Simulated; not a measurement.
# Zr4C2S2, r2SCAN: a self-consistent calculation at fixed positions

Program: an electronic-structure code (development build), plane waves with its own PAW datasets. The cell is strained, with displaced atoms. It was generated, and needn't be a real material.

## Input

Lengths are in Å, energies in eV and positions fractional. Keys for the starting density, mixing and convergence are left out.

```yaml
crystal:
  lattice:
    - [1.69383, 2.941055, 0.092474]
    - [-1.7283, 2.960956, 0.091189]
    - [0.004584, 0.378127, 11.894526]
  atoms:
    - { symbol: Zr, position: [0.307996, 0.386272, 0.103817] }
    - { symbol: Zr, position: [0.639214, 0.724058, 0.607736] }
    - { symbol: Zr, position: [0.38146, 0.321086, 0.383249] }
    - { symbol: Zr, position: [0.665342, 0.66811, 0.893848] }
    - { symbol: C, position: [0.025728, 0.009895, 0.002313] }
    - { symbol: C, position: [0.003222, 0.952084, 0.490924] }
    - { symbol: S, position: [0.677697, 0.668512, 0.248641] }
    - { symbol: S, position: [0.347993, 0.294925, 0.751259] }
kpoints:
  mp_grid: { grid: [6, 6, 2], shift: [0.5, 0.0, 0.5] }
magnetization:
  spin_polarized: false
scf:
  occupations: { method: fermi_dirac }
  lower_state_search: "off"
hamiltonian:
  pseudopotentials: { kind: paw }
  xc: r2scan
basis:
  ecutwfc: 500
```

## Result

- Free energy: -19105.7845 eV per cell, -2388.2231 eV per atom (its zero depends on the PAW datasets)
- Energy extrapolated to zero smearing: -19105.7478 eV per cell
- Valence electrons: 68
- k-points at the start of the run: 36
- Spin: not polarised

Electrons near each atom are the smooth valence density's integral over a sphere (radii in Å: Zr 1.40, C 1.06, S 1.32). The spheres may overlap, only waves up to 11 Å⁻¹ are summed, and the values aren't ionic charges.

| Atom | Electrons |
|---|---|
| Zr 1 | 10.32 |
| Zr 2 | 10.24 |
| Zr 3 | 10.31 |
| Zr 4 | 10.28 |
| C 5 | 3.90 |
| C 6 | 3.84 |
| S 7 | 5.80 |
| S 8 | 5.75 |

Long-wave Fourier components of the smooth valence density, as the integral over the cell of the density times exp(-iG·r), in electrons:

| h k l | d, Å | Re | Im |
|---|---|---|---|
| 0 0 1 | 11.877 | 0.77 | -0.64 |
| 0 0 2 | 5.939 | 5.47 | 0.55 |
| 0 0 3 | 3.959 | 1.72 | -0.13 |
| 0 1 0 | 2.974 | -8.03 | 2.06 |
| 0 0 4 | 2.969 | -11.2 | -1.16 |
| 1 1 0 | 2.946 | -8.80 | 1.60 |
| 1 0 0 | 2.944 | -10.8 | -0.12 |
| 0 1 1 | 2.906 | -10.7 | 1.91 |
| 1 1 1 | 2.903 | 9.04 | -3.61 |
| 1 0 1 | 2.880 | -5.22 | -1.79 |
| 0 1 -1 | 2.865 | 4.59 | -2.80 |
| 1 0 -1 | 2.836 | 9.14 | -0.68 |
| 1 1 -1 | 2.819 | -8.06 | 0.58 |
| 1 1 2 | 2.708 | 5.04 | 1.29 |

This state isn't known to be the ground state.
